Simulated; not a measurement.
# OH2, PBE: a self-consistent calculation at fixed positions

Program: an electronic-structure code (development build), plane waves with its own PAW datasets. The system is an isolated atom, molecule or cluster in a periodic box.

## Input

Lengths are in Å, energies in eV and positions fractional. Keys for the starting density, mixing and convergence are left out.

```yaml
crystal:
  lattice:
    - [11.753376, 0.0, 0.0]
    - [0.0, 12.886866, 0.0]
    - [0.0, 0.0, 11.844105]
  atoms:
    - { symbol: O, position: [0.482836926, 0.49627561, 0.479138303] }
    - { symbol: H, position: [0.488375521, 0.559631934, 0.520861697] }
    - { symbol: H, position: [0.517163074, 0.440368066, 0.51956834] }
kpoints:
  mp_grid: { grid: [1, 1, 1], shift: [0.0, 0.0, 0.0] }
magnetization:
  spin_polarized: false
scf:
  occupations: { method: gaussian, width: 0.1281 }
  lower_state_search: "off"
hamiltonian:
  pseudopotentials: { kind: paw }
  xc: pbe
basis:
  ecutwfc: 420
```

## Result

- Free energy: -599.1887 eV per cell, -199.7296 eV per atom (its zero depends on the PAW datasets)
- Energy extrapolated to zero smearing: -599.1887 eV per cell
- Valence electrons: 8
- k-points at the start of the run: 1
- Spin: not polarised

Electrons near each atom are the smooth valence density's integral over a sphere (radii in Å: O 0.95, H 0.66). The spheres may overlap, only waves up to 11 Å⁻¹ are summed, and the values aren't ionic charges.

| Atom | Electrons |
|---|---|
| O 1 | 5.98 |
| H 2 | 1.08 |
| H 3 | 1.08 |

Long-wave Fourier components of the smooth valence density, as its integral over the cell times exp(-iG·r), in electrons:

| h k l | d, Å | Re | Im |
|---|---|---|---|
| 0 1 0 | 12.887 | -7.75 | -0.15 |
| 0 0 1 | 11.844 | -7.72 | -0.68 |
| 1 0 0 | 11.753 | -7.73 | -0.67 |
| 0 1 1 | 8.720 | 7.47 | 0.82 |
| 0 1 -1 | 8.720 | 7.51 | -0.53 |
| 1 1 0 | 8.684 | 7.51 | 0.81 |
| 1 -1 0 | 8.684 | 7.49 | 0.51 |
| 1 0 1 | 8.343 | 7.39 | 1.31 |
| 1 0 -1 | 8.343 | 7.55 | -0.01 |
| 1 1 1 | 7.003 | -7.16 | -1.43 |
| 1 1 -1 | 7.003 | -7.35 | -0.13 |
| 1 -1 1 | 7.003 | -7.17 | -1.16 |
| 1 -1 -1 | 7.003 | -7.29 | 0.16 |
| 0 2 0 | 6.443 | 7.07 | 0.29 |

This state isn't known to be the ground state.
